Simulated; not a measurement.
# NiCl2, PBE: a self-consistent calculation at fixed positions

Program: an electronic-structure code (development build), plane waves with its own PAW datasets. The cell matches entry 9009132 of the Crystallography Open Database, at 1.005 times its volume per atom.

## Input

Lengths are in Å, energies in eV and positions fractional. Keys for the starting density, mixing and convergence are left out.

```yaml
crystal:
  lattice:
    - [3.548986, 0.0, 0.0]
    - [-1.774493, 3.073514, 0.0]
    - [0.0, -2.049006, 5.788093]
  atoms:
    - { symbol: Ni, position: [0.0, 0.0, 0.0] }
    - { symbol: Cl, position: [0.25, 0.5, 0.75] }
    - { symbol: Cl, position: [0.75, 0.5, 0.25] }
kpoints:
  mp_grid: { grid: [6, 6, 3], shift: [0.0, 0.0, 0.5] }
magnetization:
  spin_polarized: false
scf:
  occupations: { method: fermi_dirac }
  lower_state_search: "off"
hamiltonian:
  pseudopotentials: { kind: paw }
  xc: pbe
basis:
  ecutwfc: 420
```

## Result

- Free energy: -7999.7311 eV per cell, -2666.5770 eV per atom (its zero depends on the PAW datasets)
- Energy extrapolated to zero smearing: -7999.6192 eV per cell
- Valence electrons: 32
- k-points at the start of the run: 34
- Spin: not polarised

Electrons near each atom are the smooth valence density's integral over a sphere (radii in Å: Ni 1.38, Cl 1.28). The spheres may overlap, only waves up to 11 Å⁻¹ are summed, and the values aren't ionic charges.

| Atom | Electrons |
|---|---|
| Ni 1 | 17.15 |
| Cl 2 | 6.14 |
| Cl 3 | 6.14 |

Long-wave Fourier components of the smooth valence density, as its integral over the cell times exp(-iG·r), in electrons:

| h k l | d, Å | Re | Im |
|---|---|---|---|
| 0 0 1 | 5.788 | 16.4 | 0.00 |
| 1 0 0 | 3.026 | 13.5 | 0.00 |
| 1 -1 0 | 3.026 | 13.5 | 0.00 |
| 0 1 -1 | 3.026 | 13.5 | 0.00 |
| 1 0 -1 | 2.897 | 6.70 | 0.00 |
| 1 -1 1 | 2.897 | 6.70 | 0.00 |
| 0 1 0 | 2.897 | 6.70 | 0.00 |
| 0 0 2 | 2.894 | 6.73 | 0.00 |
| 1 0 1 | 2.508 | 17.4 | 0.00 |
| 1 -1 -1 | 2.508 | 17.4 | 0.00 |
| 0 1 -2 | 2.508 | 17.4 | 0.00 |
| 1 0 -2 | 2.302 | 11.6 | 0.00 |
| 0 1 1 | 2.302 | 11.6 | 0.00 |
| 1 -1 2 | 2.302 | 11.6 | 0.00 |

This state isn't known to be the ground state.
